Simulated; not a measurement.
# ZnCo, PBE +U with spin-orbit coupling: a self-consistent calculation at fixed positions

Program: an electronic-structure code (development build), plane waves with its own PAW datasets. The cell is a known structure type with other elements put in, at an estimated volume. It was generated, and needn't be a real material.

## Input

Lengths are in Å, energies in eV and positions fractional. Keys for the starting density, mixing and convergence are left out.

```yaml
crystal:
  lattice:
    - [3.109971, 0.0, 0.0]
    - [0.0, 3.109971, 0.0]
    - [0.0, 0.0, 3.109971]
  atoms:
    - { symbol: Zn, position: [0.0, 0.0, 0.0] }
    - { symbol: Co, position: [0.5, 0.5, 0.5], spin: 3, spin_axis: [1.0, 0.0, 0.0] }
kpoints:
  mp_grid: { grid: [6, 6, 6], shift: [0.5, 0.5, 0.5] }
magnetization:
  noncollinear: true
  spin_orbit: true
scf:
  occupations: { method: fermi_dirac, width: 0.0454 }
hamiltonian:
  pseudopotentials: { kind: paw_fr }
  xc: pbe
  hubbard:
    projectors: all-electron-ortho-atomic
    sites: [{ species: Co, l: d, u_eff: 5.18 }]
basis:
  ecutwfc: 420
```

## Result

- Free energy: -8443.3534 eV per cell, -4221.6767 eV per atom (its zero depends on the PAW datasets)
- Energy extrapolated to zero smearing: -8443.3514 eV per cell
- Valence electrons: 29
- k-points at the start of the run: 18
- Spin: spinor wavefunctions
- Total spin moment of the cell: about (2.0, 0.0, 0.0) μB

Electrons near each atom are the smooth valence density's integral over a sphere (radii in Å: Zn 1.40, Co 1.39). The spheres may overlap, only waves up to 11 Å⁻¹ are summed, and the values aren't ionic charges. The spin moments are the program's own, under a smooth weight round each atom that overlaps its neighbours', so an atom can show some of a neighbour's spin and they needn't add up to the total.

| Atom | Electrons | Spin moment (x, y, z), μB |
|---|---|---|
| Zn 1 | 11.22 | 0.01, 0.00, 0.00 |
| Co 2 | 16.22 | 1.84, 0.00, 0.00 |

Eigenvalues of the Hubbard occupation matrices (spin and orbital together):

- Co 2 3d: 0.02 0.02 0.95 0.95 0.95 0.97 0.97 0.97 0.99 0.99

Long-wave Fourier components of the smooth valence density, as the integral over the cell of the density times exp(-iG·r), in electrons:

| h k l | d, Å | Re | Im |
|---|---|---|---|
| 0 0 1 | 3.110 | -4.20 | 0.00 |
| 0 1 0 | 3.110 | -4.20 | 0.00 |
| 1 0 0 | 3.110 | -4.20 | 0.00 |
| 0 1 1 | 2.199 | 17.2 | 0.00 |
| 0 1 -1 | 2.199 | 17.2 | 0.00 |
| 1 0 1 | 2.199 | 17.2 | 0.00 |
| 1 0 -1 | 2.199 | 17.2 | 0.00 |
| 1 1 0 | 2.199 | 17.2 | 0.00 |
| 1 -1 0 | 2.199 | 17.2 | 0.00 |
| 1 1 1 | 1.796 | -3.00 | 0.00 |
| 1 1 -1 | 1.796 | -3.00 | 0.00 |
| 1 -1 1 | 1.796 | -3.00 | 0.00 |
| 1 -1 -1 | 1.796 | -3.00 | 0.00 |
| 0 0 2 | 1.555 | 12.4 | 0.00 |

A later search on this cell and these settings reached a state 5.1 meV per atom lower, so the state above isn't the ground state.
